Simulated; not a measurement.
# Tm2Te6, r2SCAN +U: a self-consistent calculation at fixed positions

Program: an electronic-structure code (development build), plane waves with its own PAW datasets. The cell is a slab in vacuum. It was generated, and needn't be a real material.

## Input

Lengths are in Å, energies in eV and positions fractional. Keys for the starting density, mixing and convergence are left out.

```yaml
crystal:
  lattice:
    - [4.465459, 0.0, 0.0]
    - [0.157919, -12.978843, 0.0]
    - [0.0, 0.0, 12.335419]
  symmetry: { detect: false, time_reversal: true }
  atoms:
    - { symbol: Tm, position: [0.726752, 0.694499, 0.226404] }
    - { symbol: Tm, position: [0.282577, 0.325272, 0.086291] }
    - { symbol: Te, position: [0.764137, 0.455428, 0.277114] }
    - { symbol: Te, position: [0.275495, 0.611906, 0.064537] }
    - { symbol: Te, position: [0.310725, 0.183567, 0.317476] }
    - { symbol: Te, position: [0.784654, 0.860023, 0.010344] }
    - { symbol: Te, position: [0.20015, 0.896574, 0.182719] }
    - { symbol: Te, position: [0.701065, 0.171847, 0.1275] }
kpoints:
  mp_grid: { grid: [4, 2, 1], shift: [0.5, 0.5, 0.0] }
magnetization:
  spin_polarized: false
scf:
  occupations: { method: fermi_dirac }
hamiltonian:
  pseudopotentials: { kind: paw }
  xc: r2scan
  hubbard:
    projectors: all-electron-ortho-atomic
    sites: [{ species: Tm, l: f, u_eff: 5.93 }]
basis:
  ecutwfc: 500
```

## Result

- Free energy: -67810.6509 eV per cell, -8476.3314 eV per atom (its zero depends on the PAW datasets)
- Energy extrapolated to zero smearing: -67810.4146 eV per cell
- Valence electrons: 142
- k-points at the start of the run: 4
- Spin: not polarised

Electrons near each atom are the smooth valence density's integral over a sphere (radii in Å: Tm 1.40, Te 1.40). The spheres may overlap, only waves up to 11 Å⁻¹ are summed, and the values aren't ionic charges.

| Atom | Electrons |
|---|---|
| Tm 1 | 20.68 |
| Tm 2 | 20.74 |
| Te 3 | 13.98 |
| Te 4 | 14.02 |
| Te 5 | 13.91 |
| Te 6 | 13.92 |
| Te 7 | 13.97 |
| Te 8 | 14.11 |

Eigenvalues of the Hubbard occupation matrices (for one spin):

- Tm 1 4f: 0.31 1.00 1.00 1.00 1.00 1.00 1.00
- Tm 2 4f: 0.35 1.00 1.00 1.00 1.00 1.00 1.00

Long-wave Fourier components of the smooth valence density, as its integral over the cell times exp(-iG·r), in electrons:

| h k l | d, Å | Re | Im |
|---|---|---|---|
| 0 1 0 | 12.979 | -8.75 | 0.32 |
| 0 0 1 | 12.335 | 60.0 | -95.1 |
| 0 1 1 | 8.941 | -3.97 | 17.1 |
| 0 1 -1 | 8.941 | 2.46 | -1.10 |
| 0 2 0 | 6.489 | -29.3 | 2.01 |
| 0 0 2 | 6.168 | -18.7 | -45.4 |
| 0 2 1 | 5.743 | -21.7 | 32.5 |
| 0 2 -1 | 5.743 | -7.93 | -6.52 |
| 0 1 2 | 5.571 | 7.19 | -1.40 |
| 0 1 -2 | 5.571 | 2.93 | -5.16 |
| 0 2 2 | 4.471 | 7.37 | 29.1 |
| 0 2 -2 | 4.471 | -4.45 | -0.52 |
| 1 0 0 | 4.465 | -9.27 | 0.98 |
| 0 3 0 | 4.326 | -6.01 | 17.0 |

This state isn't known to be the ground state.
